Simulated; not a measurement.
# GaTiRh2, PBE: a self-consistent calculation at fixed positions

Program: an electronic-structure code (development build), plane waves with its own PAW datasets. The cell is a known structure type with other elements put in, then strained and with its atoms displaced. It was generated, and needn't be a real material.

## Input

Lengths are in Å, energies in eV and positions fractional. Keys for the starting density, mixing and convergence are left out.

```yaml
crystal:
  lattice:
    - [0.08706, 3.055688, 2.958811]
    - [3.030388, 0.112069, 2.933802]
    - [3.163062, 3.163353, -0.020605]
  atoms:
    - { symbol: Ga, position: [0.992022, 0.999454, 0.995931] }
    - { symbol: Ti, position: [0.536041, 0.49888, 0.488326] }
    - { symbol: Rh, position: [0.223049, 0.237179, 0.256307] }
    - { symbol: Rh, position: [0.747658, 0.767392, 0.761681] }
kpoints:
  mp_grid: { grid: [5, 5, 5], shift: [0.5, 0.5, 0.0] }
magnetization:
  spin_polarized: false
scf:
  occupations: { method: fermi_dirac }
  lower_state_search: "off"
hamiltonian:
  pseudopotentials: { kind: paw }
  xc: pbe
basis:
  ecutwfc: 420
```

## Result

- Free energy: -19091.3885 eV per cell, -4772.8471 eV per atom (its zero depends on the PAW datasets)
- Energy extrapolated to zero smearing: -19091.3456 eV per cell
- Valence electrons: 59
- k-points at the start of the run: 63
- Spin: not polarised

Electrons near each atom are the smooth valence density's integral over a sphere (radii in Å: Ga 1.40, Ti 1.40, Rh 1.40). The spheres may overlap, only waves up to 11 Å⁻¹ are summed, and the values aren't ionic charges.

| Atom | Electrons |
|---|---|
| Ga 1 | 12.51 |
| Ti 2 | 11.35 |
| Rh 3 | 16.61 |
| Rh 4 | 16.56 |

Long-wave Fourier components of the smooth valence density, as its integral over the cell times exp(-iG·r), in electrons:

| h k l | d, Å | Re | Im |
|---|---|---|---|
| 0 0 1 | 3.584 | 2.08 | -0.38 |
| 1 1 1 | 3.551 | -2.89 | 1.89 |
| 1 0 0 | 3.423 | 3.72 | 2.48 |
| 0 1 0 | 3.385 | 3.94 | -0.05 |
| 1 0 1 | 3.048 | -5.19 | -1.22 |
| 0 1 1 | 3.047 | -5.02 | 2.42 |
| 1 1 0 | 2.956 | -4.78 | -2.74 |
| 1 1 2 | 2.237 | 28.3 | -0.16 |
| 1 0 -1 | 2.138 | 26.7 | 0.82 |
| 2 1 1 | 2.124 | 25.9 | 0.64 |
| 0 1 -1 | 2.120 | 26.8 | 0.11 |
| 1 2 1 | 2.106 | 26.0 | -0.03 |
| 1 -1 0 | 2.081 | 26.0 | 0.68 |
| 0 1 2 | 1.877 | 0.69 | -0.12 |

This state isn't known to be the ground state.
